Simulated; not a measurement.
# Li4Al4O8, revPBE: a self-consistent calculation at fixed positions

Program: an electronic-structure code (development build), plane waves with its own PAW datasets. The cell is strained, with displaced atoms. It was generated, and needn't be a real material.

## Input

Lengths are in Å, energies in eV and positions fractional. Keys for the starting density, mixing and convergence are left out.

```yaml
crystal:
  lattice:
    - [5.274831, -0.025654, -0.020443]
    - [-0.025654, 5.137065, 0.13005]
    - [-0.024967, 0.158828, 6.559806]
  atoms:
    - { symbol: Li, position: [0.809493, 0.823583, 0.006469] }
    - { symbol: Li, position: [0.682361, 0.311809, 0.24794] }
    - { symbol: Li, position: [0.194895, 0.180526, 0.496366] }
    - { symbol: Li, position: [0.318771, 0.67277, 0.743947] }
    - { symbol: Al, position: [0.178275, 0.172377, 0.002848] }
    - { symbol: Al, position: [0.323353, 0.680216, 0.25766] }
    - { symbol: Al, position: [0.819629, 0.831821, 0.504312] }
    - { symbol: Al, position: [0.664161, 0.321792, 0.746755] }
    - { symbol: O, position: [0.331605, 0.291295, 0.772086] }
    - { symbol: O, position: [0.208612, 0.834018, 0.035379] }
    - { symbol: O, position: [0.65778, 0.707626, 0.273484] }
    - { symbol: O, position: [0.788494, 0.154675, 0.520128] }
    - { symbol: O, position: [0.841731, 0.220706, 0.975365] }
    - { symbol: O, position: [0.701442, 0.65613, 0.731241] }
    - { symbol: O, position: [0.165705, 0.788981, 0.465008] }
    - { symbol: O, position: [0.286607, 0.340996, 0.222387] }
kpoints:
  mp_grid: { grid: [4, 4, 3], shift: [0.0, 0.5, 0.0] }
magnetization:
  spin_polarized: false
scf:
  occupations: { method: fermi_dirac }
  lower_state_search: "off"
hamiltonian:
  pseudopotentials: { kind: paw }
  xc: revpbe
basis:
  ecutwfc: 420
```

## Result

- Free energy: -7551.8223 eV per cell, -471.9889 eV per atom (its zero depends on the PAW datasets)
- Energy extrapolated to zero smearing: -7551.8223 eV per cell
- Valence electrons: 72
- k-points at the start of the run: 24
- Spin: not polarised

Electrons near each atom are the smooth valence density's integral over a sphere (radii in Å: Li 1.40, Al 1.40, O 0.95). The spheres may overlap, only waves up to 11 Å⁻¹ are summed, and the values aren't ionic charges.

| Atom | Electrons |
|---|---|
| Li 1 | 3.21 |
| Li 2 | 3.24 |
| Li 3 | 3.25 |
| Li 4 | 3.28 |
| Al 5 | 4.13 |
| Al 6 | 4.62 |
| Al 7 | 4.06 |
| Al 8 | 4.09 |
| O 9 | 5.85 |
| O 10 | 5.87 |
| O 11 | 5.82 |
| O 12 | 5.85 |
| O 13 | 5.82 |
| O 14 | 5.85 |
| O 15 | 5.84 |
| O 16 | 5.84 |

Long-wave Fourier components of the smooth valence density, as the integral over the cell of the density times exp(-iG·r), in electrons:

| h k l | d, Å | Re | Im |
|---|---|---|---|
| 0 0 1 | 6.554 | 0.08 | -1.07 |
| 1 0 0 | 5.274 | -0.56 | -0.51 |
| 0 1 0 | 5.132 | -0.51 | -0.04 |
| 0 1 1 | 4.141 | 2.20 | -2.94 |
| 1 0 -1 | 4.124 | 3.11 | -1.30 |
| 1 0 1 | 4.094 | -2.08 | -2.28 |
| 0 1 -1 | 3.947 | -3.45 | -1.42 |
| 1 -1 0 | 3.696 | 7.34 | 0.85 |
| 1 1 0 | 3.661 | 7.54 | -0.37 |
| 1 -1 -1 | 3.277 | -1.11 | -0.98 |
| 0 0 2 | 3.277 | -0.52 | -0.09 |
| 1 1 1 | 3.238 | -0.02 | -2.79 |
| 1 -1 1 | 3.165 | 1.06 | 0.75 |
| 1 1 -1 | 3.156 | -0.54 | -1.39 |

This state isn't known to be the ground state.
